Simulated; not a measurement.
# S8Au2Ge2, r2SCAN with spin-orbit coupling: a self-consistent calculation at fixed positions

Program: an electronic-structure code (development build), plane waves with its own PAW datasets. The cell is a known structure type with other elements put in, then strained and with its atoms displaced. It was generated, and needn't be a real material.

## Input

Lengths are in Å, energies in eV and positions fractional. Keys for the starting density, mixing and convergence are left out.

```yaml
crystal:
  lattice:
    - [6.0895, -0.03504, 0.070205]
    - [1.296526, 7.051909, 0.093835]
    - [0.434909, 1.757196, 8.24666]
  atoms:
    - { symbol: S, position: [0.4235, 0.235168, 0.380819] }
    - { symbol: S, position: [0.557524, 0.752666, 0.627241] }
    - { symbol: S, position: [0.055189, 0.032972, 0.705633] }
    - { symbol: S, position: [0.956896, 0.973502, 0.292901] }
    - { symbol: S, position: [0.168004, 0.525552, 0.674656] }
    - { symbol: S, position: [0.828228, 0.477068, 0.34107] }
    - { symbol: Au, position: [0.003755, 0.001482, 0.998663] }
    - { symbol: Au, position: [0.490941, 0.49599, 0.499883] }
    - { symbol: S, position: [0.712035, 0.301815, 0.976834] }
    - { symbol: S, position: [0.300057, 0.718038, 0.018294] }
    - { symbol: Ge, position: [0.742894, 0.240706, 0.241991] }
    - { symbol: Ge, position: [0.273122, 0.732915, 0.749727] }
kpoints:
  mp_grid: { grid: [3, 3, 3], shift: [0.5, 0.0, 0.0] }
magnetization:
  noncollinear: true
  spin_orbit: true
scf:
  occupations: { method: fermi_dirac }
hamiltonian:
  pseudopotentials: { kind: paw_fr }
  xc: r2scan
basis:
  ecutwfc: 500
```

## Result

- Free energy: -42120.3577 eV per cell, -3510.0298 eV per atom (its zero depends on the PAW datasets)
- Energy extrapolated to zero smearing: -42120.2040 eV per cell
- Valence electrons: 114
- k-points at the start of the run: 14
- Spin: spinor wavefunctions, with every site's spin moment under 0.01 μB

Electrons near each atom are the smooth valence density's integral over a sphere (radii in Å: S 1.32, Au 1.40, Ge 1.40). The spheres may overlap, only waves up to 11 Å⁻¹ are summed, and the values aren't ionic charges.

| Atom | Electrons |
|---|---|
| S 1 | 5.25 |
| S 2 | 5.52 |
| S 3 | 5.19 |
| S 4 | 5.37 |
| S 5 | 5.58 |
| S 6 | 5.28 |
| Au 7 | 17.79 |
| Au 8 | 17.91 |
| S 9 | 5.23 |
| S 10 | 5.21 |
| Ge 11 | 13.63 |
| Ge 12 | 14.05 |

Long-wave Fourier components of the smooth valence density, as its integral over the cell times exp(-iG·r), in electrons:

| h k l | d, Å | Re | Im |
|---|---|---|---|
| 0 0 1 | 8.221 | -4.61 | 0.78 |
| 0 1 0 | 6.887 | -2.76 | -0.57 |
| 1 0 0 | 5.994 | 0.12 | -1.93 |
| 0 1 1 | 5.964 | 2.70 | -2.50 |
| 1 1 0 | 4.946 | 63.9 | -0.20 |
| 1 0 1 | 4.897 | 58.9 | 0.09 |
| 1 0 -1 | 4.792 | 0.94 | 2.60 |
| 0 1 -1 | 4.787 | 57.9 | 2.34 |
| 1 1 1 | 4.614 | 14.8 | -1.48 |
| 1 -1 0 | 4.190 | 6.11 | 2.90 |
| 0 0 2 | 4.111 | 3.86 | -0.40 |
| 1 1 -1 | 3.942 | 6.19 | -2.12 |
| 0 1 2 | 3.930 | 4.63 | -0.85 |
| 1 -1 -1 | 3.925 | 2.67 | -0.40 |

A later search on this cell and these settings reached a state 2.2 meV per atom lower, so the state above isn't the ground state.
